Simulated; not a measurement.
# Os2Si2Th, r2SCAN: a self-consistent calculation at fixed positions

Program: an electronic-structure code (development build), plane waves with its own PAW datasets. The cell is a known structure type with other elements put in, at an estimated volume. It was generated, and needn't be a real material.

## Input

Lengths are in Å, energies in eV and positions fractional. Keys for the starting density, mixing and convergence are left out.

```yaml
crystal:
  lattice:
    - [0.0, 4.168197, 0.0]
    - [4.168197, 0.0, 0.0]
    - [2.084098, 2.084098, -4.843745]
  atoms:
    - { symbol: Os, position: [0.75, 0.25, 0.5] }
    - { symbol: Os, position: [0.25, 0.75, 0.5] }
    - { symbol: Si, position: [0.375, 0.375, 0.25] }
    - { symbol: Si, position: [0.625, 0.625, 0.75] }
    - { symbol: Th, position: [0.0, 0.0, 0.0] }
kpoints:
  mp_grid: { grid: [5, 5, 4], shift: [0.0, 0.0, 0.5] }
magnetization:
  spin_polarized: false
scf:
  occupations: { method: fermi_dirac }
  lower_state_search: "off"
hamiltonian:
  pseudopotentials: { kind: paw }
  xc: r2scan
basis:
  ecutwfc: 500
```

## Result

- Free energy: -37322.0233 eV per cell, -7464.4047 eV per atom (its zero depends on the PAW datasets)
- Energy extrapolated to zero smearing: -37321.9854 eV per cell
- Valence electrons: 52
- k-points at the start of the run: 30
- Spin: not polarised

Electrons near each atom are the smooth valence density's integral over a sphere (radii in Å: Os 1.40, Si 1.40, Th 1.40). The spheres may overlap, only waves up to 11 Å⁻¹ are summed, and the values aren't ionic charges.

| Atom | Electrons |
|---|---|
| Os 1 | 15.21 |
| Os 2 | 15.21 |
| Si 3 | 4.16 |
| Si 4 | 4.16 |
| Th 5 | 8.57 |

Long-wave Fourier components of the smooth valence density, as its integral over the cell times exp(-iG·r), in electrons:

| h k l | d, Å | Re | Im |
|---|---|---|---|
| 0 0 1 | 4.844 | -18.1 | 0.00 |
| 1 0 0 | 3.829 | 3.14 | 0.00 |
| 0 1 0 | 3.829 | 3.14 | 0.00 |
| 0 1 1 | 3.829 | 3.14 | 0.00 |
| 1 0 1 | 3.829 | 3.14 | 0.00 |
| 1 1 1 | 2.947 | -12.3 | 0.00 |
| 1 -1 0 | 2.947 | -12.3 | 0.00 |
| 0 1 2 | 2.553 | 3.42 | 0.00 |
| 0 1 -1 | 2.553 | 3.43 | 0.00 |
| 1 0 2 | 2.553 | 3.42 | 0.00 |
| 1 0 -1 | 2.553 | 3.43 | 0.00 |
| 1 1 0 | 2.518 | 17.2 | 0.00 |
| 1 1 2 | 2.518 | 17.2 | 0.00 |
| 1 -1 1 | 2.518 | 17.2 | 0.00 |

This state isn't known to be the ground state.
